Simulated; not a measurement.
# Ge4Yb2Rh4, PBE: a self-consistent calculation at fixed positions

Program: an electronic-structure code (development build), plane waves with its own PAW datasets. The cell matches entry 1538027 of the Crystallography Open Database, at 0.981 times its volume per atom.

## Input

Lengths are in Å, energies in eV and positions fractional. Keys for the starting density, mixing and convergence are left out.

```yaml
crystal:
  lattice:
    - [0.0, 0.0, 9.99950449]
    - [4.03556754, 0.0, 0.0]
    - [0.0, 4.03556754, 0.0]
  atoms:
    - { symbol: Ge, position: [0.375, 0.0, 0.0] }
    - { symbol: Ge, position: [0.875, 0.5, 0.5] }
    - { symbol: Ge, position: [0.125, 0.5, 0.5] }
    - { symbol: Ge, position: [0.625, 0.0, 0.0] }
    - { symbol: Yb, position: [0.0, 0.0, 0.0] }
    - { symbol: Yb, position: [0.5, 0.5, 0.5] }
    - { symbol: Rh, position: [0.25, 0.0, 0.5] }
    - { symbol: Rh, position: [0.75, 0.5, 0.0] }
    - { symbol: Rh, position: [0.25, 0.5, 0.0] }
    - { symbol: Rh, position: [0.75, 0.0, 0.5] }
kpoints:
  mp_grid: { grid: [2, 5, 5], shift: [0.5, 0.5, 0.5] }
magnetization:
  spin_polarized: true
scf:
  occupations: { method: gaussian, width: 0.1986 }
hamiltonian:
  pseudopotentials: { kind: paw }
  xc: pbe
basis:
  ecutwfc: 420
```

## Result

- Free energy: -70388.9718 eV per cell, -7038.8972 eV per atom (its zero depends on the PAW datasets)
- Energy extrapolated to zero smearing: -70388.9250 eV per cell
- Valence electrons: 172
- k-points at the start of the run: 6
- Spin: collinear, with every site's spin moment under 0.01 μB

Electrons near each atom are the smooth valence density's integral over a sphere (radii in Å: Ge 1.40, Yb 1.40, Rh 1.40). The spheres may overlap, only waves up to 11 Å⁻¹ are summed, and the values aren't ionic charges.

| Atom | Electrons |
|---|---|
| Ge 1 | 13.63 |
| Ge 2 | 13.63 |
| Ge 3 | 13.63 |
| Ge 4 | 13.63 |
| Yb 5 | 22.09 |
| Yb 6 | 22.09 |
| Rh 7 | 16.66 |
| Rh 8 | 16.66 |
| Rh 9 | 16.66 |
| Rh 10 | 16.66 |

Long-wave Fourier components of the smooth valence density, as its integral over the cell times exp(-iG·r), in electrons:

| h k l | d, Å | Re | Im |
|---|---|---|---|
| 2 0 0 | 5.000 | -16.2 | 0.00 |
| 1 0 1 | 3.742 | 6.27 | 0.00 |
| 1 0 -1 | 3.742 | 6.27 | 0.00 |
| 1 1 0 | 3.742 | 6.27 | 0.00 |
| 1 -1 0 | 3.742 | 6.27 | 0.00 |
| 0 1 1 | 2.854 | 28.3 | 0.00 |
| 0 1 -1 | 2.854 | 28.3 | 0.00 |
| 3 0 1 | 2.570 | 54.5 | 0.00 |
| 3 0 -1 | 2.570 | 54.5 | 0.00 |
| 3 1 0 | 2.570 | 54.5 | 0.00 |
| 3 -1 0 | 2.570 | 54.5 | 0.00 |
| 4 0 0 | 2.500 | 30.0 | 0.00 |
| 2 1 1 | 2.478 | 64.4 | 0.00 |
| 2 1 -1 | 2.478 | 64.4 | 0.00 |

This state isn't known to be the ground state.
